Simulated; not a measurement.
# Sr3Zr2S7, PBE: a self-consistent calculation at fixed positions

Program: an electronic-structure code (development build), plane waves with its own PAW datasets. The cell is a known structure type with other elements put in, then strained and with its atoms displaced. It was generated, and needn't be a real material.

## Input

Lengths are in Å, energies in eV and positions fractional. Keys for the starting density, mixing and convergence are left out.

```yaml
crystal:
  lattice:
    - [0.104887, 4.86368, 0.061324]
    - [4.766855, 0.104887, 0.046881]
    - [2.316273, 2.327841, -12.153606]
  atoms:
    - { symbol: Sr, position: [0.045375, 0.98695, 0.994243] }
    - { symbol: Sr, position: [0.176118, 0.156903, 0.63292] }
    - { symbol: Sr, position: [0.826708, 0.805898, 0.3681] }
    - { symbol: Zr, position: [0.396696, 0.414376, 0.203457] }
    - { symbol: Zr, position: [0.572366, 0.585994, 0.803413] }
    - { symbol: S, position: [0.922752, 0.375798, 0.182442] }
    - { symbol: S, position: [0.415442, 0.894755, 0.189195] }
    - { symbol: S, position: [0.105137, 0.583108, 0.811622] }
    - { symbol: S, position: [0.606814, 0.102366, 0.798958] }
    - { symbol: S, position: [0.284834, 0.285525, 0.407588] }
    - { symbol: S, position: [0.691995, 0.719315, 0.606048] }
    - { symbol: S, position: [0.496826, 0.498619, 0.996106] }
kpoints:
  mp_grid: { grid: [4, 4, 2], shift: [0.0, 0.5, 0.0] }
magnetization:
  spin_polarized: false
scf:
  occupations: { method: fermi_dirac }
  lower_state_search: "off"
hamiltonian:
  pseudopotentials: { kind: paw }
  xc: pbe
basis:
  ecutwfc: 420
```

## Result

- Free energy: -25334.7387 eV per cell, -2111.2282 eV per atom (its zero depends on the PAW datasets)
- Energy extrapolated to zero smearing: -25334.7373 eV per cell
- Valence electrons: 96
- k-points at the start of the run: 16
- Spin: not polarised

Electrons near each atom are the smooth valence density's integral over a sphere (radii in Å: Sr 1.40, Zr 1.40, S 1.32). The spheres may overlap, only waves up to 11 Å⁻¹ are summed, and the values aren't ionic charges.

| Atom | Electrons |
|---|---|
| Sr 1 | 7.93 |
| Sr 2 | 8.00 |
| Sr 3 | 7.95 |
| Zr 4 | 10.35 |
| Zr 5 | 10.54 |
| S 6 | 5.51 |
| S 7 | 5.59 |
| S 8 | 5.59 |
| S 9 | 5.59 |
| S 10 | 5.37 |
| S 11 | 5.40 |
| S 12 | 5.53 |

Long-wave Fourier components of the smooth valence density, as its integral over the cell times exp(-iG·r), in electrons:

| h k l | d, Å | Re | Im |
|---|---|---|---|
| 0 0 1 | 12.203 | 8.57 | 1.04 |
| 0 0 2 | 6.102 | -15.8 | 0.38 |
| 1 0 0 | 4.788 | -8.80 | -3.90 |
| 1 0 1 | 4.743 | -8.90 | -3.40 |
| 0 1 0 | 4.691 | -8.09 | 0.47 |
| 0 1 1 | 4.658 | -9.54 | 0.94 |
| 1 0 -1 | 4.218 | 0.58 | -0.76 |
| 0 1 -1 | 4.144 | -0.84 | -0.57 |
| 1 0 2 | 4.127 | 3.83 | -1.11 |
| 0 1 2 | 4.077 | 2.74 | -1.55 |
| 0 0 3 | 4.068 | -4.49 | 0.28 |
| 1 0 -2 | 3.487 | 17.8 | -1.03 |
| 1 1 1 | 3.477 | 26.1 | 1.30 |
| 0 1 -2 | 3.441 | 17.7 | 2.44 |

This state isn't known to be the ground state.
